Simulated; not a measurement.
# W2Os2S8, PBE: a self-consistent calculation at fixed positions

Program: an electronic-structure code (development build), plane waves with its own PAW datasets. The cell is a known structure type with other elements put in, then strained and with its atoms displaced. It was generated, and needn't be a real material.

## Input

Lengths are in Å, energies in eV and positions fractional. Keys for the starting density, mixing and convergence are left out.

```yaml
crystal:
  lattice:
    - [5.86839, 0.079665, -0.044039]
    - [0.095872, 7.243831, 0.004125]
    - [-0.0546, 0.003466, 6.157738]
  atoms:
    - { symbol: W, position: [0.025328, 0.193243, 0.256648] }
    - { symbol: W, position: [0.005778, 0.799033, 0.767162] }
    - { symbol: Os, position: [0.482815, 0.328014, 0.705173] }
    - { symbol: Os, position: [0.500489, 0.674286, 0.23617] }
    - { symbol: S, position: [0.214995, 0.11732, 0.554441] }
    - { symbol: S, position: [0.821195, 0.140505, 0.916865] }
    - { symbol: S, position: [0.776747, 0.906757, 0.452974] }
    - { symbol: S, position: [0.212135, 0.893312, 0.073867] }
    - { symbol: S, position: [0.222869, 0.389909, 0.093207] }
    - { symbol: S, position: [0.728474, 0.389396, 0.404767] }
    - { symbol: S, position: [0.73011, 0.643626, 0.934969] }
    - { symbol: S, position: [0.26885, 0.560335, 0.590084] }
kpoints:
  mp_grid: { grid: [3, 3, 3], shift: [0.5, 0.5, 0.0] }
magnetization:
  spin_polarized: false
scf:
  occupations: { method: fermi_dirac }
  lower_state_search: "off"
hamiltonian:
  pseudopotentials: { kind: paw }
  xc: pbe
basis:
  ecutwfc: 420
```

## Result

- Free energy: -50753.0753 eV per cell, -4229.4229 eV per atom (its zero depends on the PAW datasets)
- Energy extrapolated to zero smearing: -50752.9462 eV per cell
- Valence electrons: 108
- k-points at the start of the run: 14
- Spin: not polarised

Electrons near each atom are the smooth valence density's integral over a sphere (radii in Å: W 1.40, Os 1.40, S 1.32). The spheres may overlap, only waves up to 11 Å⁻¹ are summed, and the values aren't ionic charges.

| Atom | Electrons |
|---|---|
| W 1 | 12.71 |
| W 2 | 12.30 |
| Os 3 | 14.73 |
| Os 4 | 14.51 |
| S 5 | 5.50 |
| S 6 | 5.24 |
| S 7 | 5.20 |
| S 8 | 5.38 |
| S 9 | 5.45 |
| S 10 | 5.33 |
| S 11 | 5.44 |
| S 12 | 5.46 |

Long-wave Fourier components of the smooth valence density, as its integral over the cell times exp(-iG·r), in electrons:

| h k l | d, Å | Re | Im |
|---|---|---|---|
| 0 1 0 | 7.242 | -5.72 | -1.76 |
| 0 0 1 | 6.157 | -2.12 | -1.02 |
| 1 0 0 | 5.866 | -0.12 | -3.84 |
| 0 1 1 | 4.694 | 2.45 | 7.09 |
| 0 1 -1 | 4.688 | 0.03 | 7.24 |
| 1 1 0 | 4.619 | 18.1 | -0.71 |
| 1 -1 0 | 4.500 | 25.2 | 2.48 |
| 1 0 -1 | 4.282 | 5.21 | -0.18 |
| 1 0 1 | 4.213 | 4.26 | 0.94 |
| 1 1 -1 | 3.716 | 36.3 | -5.26 |
| 1 1 1 | 3.674 | -36.0 | -4.29 |
| 1 -1 -1 | 3.656 | -33.5 | 2.10 |
| 0 2 0 | 3.621 | -21.2 | 0.29 |
| 1 -1 1 | 3.610 | 28.6 | 1.72 |

This state isn't known to be the ground state.
